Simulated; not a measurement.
# Te6Cs2MnK, r2SCAN: a self-consistent calculation at fixed positions

Program: an electronic-structure code (development build), plane waves with its own PAW datasets. The cell is a known structure type with other elements put in, at an estimated volume. It was generated, and needn't be a real material.

## Input

Lengths are in Å, energies in eV and positions fractional. Keys for the starting density, mixing and convergence are left out.

```yaml
crystal:
  lattice:
    - [0.0, 7.199597, 0.0]
    - [7.199597, 0.0, 0.0]
    - [3.599798, 3.599798, -5.277471]
  atoms:
    - { symbol: Te, position: [0.218, 0.218, 0.564] }
    - { symbol: Te, position: [0.782, 0.782, 0.436] }
    - { symbol: Te, position: [0.21, 0.21, 0.0] }
    - { symbol: Te, position: [0.21, 0.79, 0.0] }
    - { symbol: Te, position: [0.79, 0.79, 0.0] }
    - { symbol: Te, position: [0.79, 0.21, 0.0] }
    - { symbol: Cs, position: [0.25, 0.75, 0.5] }
    - { symbol: Cs, position: [0.75, 0.25, 0.5] }
    - { symbol: Mn, position: [0.0, 0.0, 0.0] }
    - { symbol: K, position: [0.5, 0.5, 0.0] }
kpoints:
  mp_grid: { grid: [3, 3, 4], shift: [0.0, 0.0, 0.5] }
magnetization:
  spin_polarized: false
scf:
  occupations: { method: fermi_dirac }
  lower_state_search: "off"
hamiltonian:
  pseudopotentials: { kind: paw }
  xc: r2scan
basis:
  ecutwfc: 500
```

## Result

- Free energy: -58781.5146 eV per cell, -5878.1515 eV per atom (its zero depends on the PAW datasets)
- Energy extrapolated to zero smearing: -58781.3304 eV per cell
- Valence electrons: 138
- k-points at the start of the run: 12
- Spin: not polarised

Electrons near each atom are the smooth valence density's integral over a sphere (radii in Å: Te 1.40, Cs 1.40, Mn 1.40, K 1.40). The spheres may overlap, only waves up to 11 Å⁻¹ are summed, and the values aren't ionic charges.

| Atom | Electrons |
|---|---|
| Te 1 | 14.32 |
| Te 2 | 14.32 |
| Te 3 | 14.43 |
| Te 4 | 14.43 |
| Te 5 | 14.43 |
| Te 6 | 14.43 |
| Cs 7 | 6.73 |
| Cs 8 | 6.73 |
| Mn 9 | 17.18 |
| K 10 | 8.09 |

Long-wave Fourier components of the smooth valence density, as its integral over the cell times exp(-iG·r), in electrons:

| h k l | d, Å | Re | Im |
|---|---|---|---|
| 0 1 0 | 5.948 | 25.1 | 0.00 |
| 1 0 0 | 5.948 | 25.1 | 0.00 |
| 0 1 1 | 5.948 | 25.1 | 0.00 |
| 1 0 1 | 5.948 | 25.1 | 0.00 |
| 0 0 1 | 5.277 | 36.5 | 0.00 |
| 1 1 1 | 5.091 | 37.5 | 0.00 |
| 1 -1 0 | 5.091 | 37.5 | 0.00 |
| 1 1 0 | 3.664 | 8.43 | 0.00 |
| 1 1 2 | 3.664 | 8.43 | 0.00 |
| 1 -1 1 | 3.664 | 8.43 | 0.00 |
| 1 -1 -1 | 3.664 | 8.43 | 0.00 |
| 0 2 1 | 3.600 | 9.34 | 0.00 |
| 2 0 1 | 3.600 | 9.34 | 0.00 |
| 0 1 2 | 3.161 | 4.39 | 0.00 |

This state isn't known to be the ground state.
